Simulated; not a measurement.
# S8I4Cu4, a composed functional: a self-consistent calculation at fixed positions

Program: an electronic-structure code (development build), plane waves with its own PAW datasets. The cell is a known structure type with other elements put in, at an estimated volume. It was generated, and needn't be a real material.

## Input

Lengths are in Å, energies in eV and positions fractional. Keys for the starting density, mixing and convergence are left out.

```yaml
crystal:
  lattice:
    - [7.993335, 0.0, 0.0]
    - [0.0, 4.533093, 0.0]
    - [-2.785693, 0.0, 10.741474]
  atoms:
    - { symbol: S, position: [0.6378, 0.4971, 0.3535] }
    - { symbol: S, position: [0.8622, 0.9971, 0.1465] }
    - { symbol: S, position: [0.3622, 0.5029, 0.6465] }
    - { symbol: S, position: [0.1378, 0.0029, 0.8535] }
    - { symbol: I, position: [0.2967, 0.8887, 0.3929] }
    - { symbol: I, position: [0.2033, 0.3887, 0.1071] }
    - { symbol: I, position: [0.7033, 0.1113, 0.6071] }
    - { symbol: I, position: [0.7967, 0.6113, 0.8929] }
    - { symbol: S, position: [0.9299, 0.2776, 0.3543] }
    - { symbol: S, position: [0.5701, 0.7776, 0.1457] }
    - { symbol: S, position: [0.0701, 0.7224, 0.6457] }
    - { symbol: S, position: [0.4299, 0.2224, 0.8543] }
    - { symbol: Cu, position: [0.4368, 0.1341, 0.2489] }
    - { symbol: Cu, position: [0.0632, 0.6341, 0.2511] }
    - { symbol: Cu, position: [0.5632, 0.8659, 0.7511] }
    - { symbol: Cu, position: [0.9368, 0.3659, 0.7489] }
kpoints:
  mp_grid: { grid: [3, 4, 2], shift: [0.5, 0.0, 0.0] }
magnetization:
  spin_polarized: false
scf:
  occupations: { method: gaussian, width: 0.0114 }
  lower_state_search: "off"
hamiltonian:
  pseudopotentials: { kind: paw }
  xc:
    exchange: { pbe: { weight: 1.0, kappa: 0.979, mu: 0.1087 } }
    correlation: lyp
basis:
  ecutwfc: 420
```

## Result

- Free energy: -62966.6646 eV per cell, -3935.4165 eV per atom (its zero depends on the PAW datasets)
- Energy extrapolated to zero smearing: -62966.6646 eV per cell
- Valence electrons: 192
- k-points at the start of the run: 12
- Spin: not polarised

Electrons near each atom are the smooth valence density's integral over a sphere (radii in Å: S 1.32, I 1.40, Cu 1.40). The spheres may overlap, only waves up to 11 Å⁻¹ are summed, and the values aren't ionic charges.

| Atom | Electrons |
|---|---|
| S 1 | 4.96 |
| S 2 | 4.96 |
| S 3 | 4.96 |
| S 4 | 4.96 |
| I 5 | 15.16 |
| I 6 | 15.16 |
| I 7 | 15.16 |
| I 8 | 15.16 |
| S 9 | 4.98 |
| S 10 | 4.98 |
| S 11 | 4.98 |
| S 12 | 4.98 |
| Cu 13 | 18.76 |
| Cu 14 | 18.76 |
| Cu 15 | 18.76 |
| Cu 16 | 18.76 |

Long-wave Fourier components of the smooth valence density, as its integral over the cell times exp(-iG·r), in electrons:

| h k l | d, Å | Re | Im |
|---|---|---|---|
| 1 0 -1 | 7.193 | 54.9 | 0.00 |
| 1 0 1 | 5.642 | -34.0 | 0.00 |
| 0 0 2 | 5.371 | -66.0 | 0.00 |
| 0 1 1 | 4.176 | -19.3 | 0.00 |
| 0 1 -1 | 4.176 | -19.3 | 0.00 |
| 1 1 0 | 3.911 | -43.1 | 0.00 |
| 1 -1 0 | 3.911 | -43.1 | 0.00 |
| 2 0 0 | 3.869 | 11.1 | 0.00 |
| 1 1 -1 | 3.835 | -55.6 | 0.00 |
| 1 -1 -1 | 3.835 | 55.6 | 0.00 |
| 1 0 -3 | 3.614 | 8.42 | 0.00 |
| 2 0 -2 | 3.596 | -32.1 | 0.00 |
| 1 1 1 | 3.534 | 3.28 | 0.00 |
| 1 -1 1 | 3.534 | -3.28 | 0.00 |

This state isn't known to be the ground state.
